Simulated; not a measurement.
# SbLu, r2SCAN: a self-consistent calculation at fixed positions

Program: an electronic-structure code (development build), plane waves with its own PAW datasets. The system is an isolated atom, molecule or cluster in a periodic box.

## Input

Lengths are in Å, energies in eV and positions fractional. Keys for the starting density, mixing and convergence are left out.

```yaml
crystal:
  lattice:
    - [9.713468, 0.0, 0.0]
    - [0.0, 12.531339, 0.0]
    - [0.0, 0.0, 13.076221]
  atoms:
    - { symbol: Sb, position: [0.516740756, 0.375658441, 0.352185288], spin: 3.0 }
    - { symbol: Lu, position: [0.483259244, 0.624341559, 0.647814712], spin: 1.0 }
kpoints:
  mp_grid: { grid: [1, 1, 1], shift: [0.0, 0.0, 0.0] }
magnetization:
  spin_polarized: true
scf:
  occupations: { method: fermi_dirac }
hamiltonian:
  pseudopotentials: { kind: paw }
  xc: r2scan
basis:
  ecutwfc: 500
```

## Result

- Free energy: -21236.2742 eV per cell, -10618.1371 eV per atom (its zero depends on the PAW datasets)
- Energy extrapolated to zero smearing: -21236.2547 eV per cell
- Valence electrons: 40
- k-points at the start of the run: 1
- Spin: collinear
- Total spin moment of the cell: about 2.0 μB

Electrons near each atom are the smooth valence density's integral over a sphere (radii in Å: Sb 1.40, Lu 1.40). The spheres may overlap, only waves up to 11 Å⁻¹ are summed, and the values aren't ionic charges. The spin moments are the program's own, from other spheres that don't overlap.

| Atom | Electrons | Spin moment, μB |
|---|---|---|
| Sb 1 | 12.84 | 2.39 |
| Lu 2 | 22.64 | -0.64 |

Long-wave Fourier components of the smooth valence density, as its integral over the cell times exp(-iG·r), in electrons:

| h k l | d, Å | Re | Im |
|---|---|---|---|
| 0 0 1 | 13.076 | -23.2 | 7.58 |
| 0 1 0 | 12.531 | -27.5 | 6.65 |
| 1 0 0 | 9.713 | -37.6 | -0.99 |
| 0 1 1 | 9.047 | -5.16 | -9.29 |
| 0 1 -1 | 9.047 | 37.1 | 1.37 |
| 1 0 1 | 7.798 | 25.0 | -6.82 |
| 1 0 -1 | 7.798 | 18.8 | 8.01 |
| 1 1 0 | 7.677 | 28.6 | -5.83 |
| 1 -1 0 | 7.677 | 23.2 | 7.19 |
| 1 1 1 | 6.620 | 1.17 | 9.25 |
| 1 1 -1 | 6.620 | -34.6 | -2.31 |
| 1 -1 1 | 6.620 | -35.7 | 0.39 |
| 1 -1 -1 | 6.620 | 8.58 | -8.97 |
| 0 0 2 | 6.538 | -9.99 | -8.83 |

A later search on this cell and these settings reached a state 1.5 meV per atom lower, so the state above isn't the ground state.
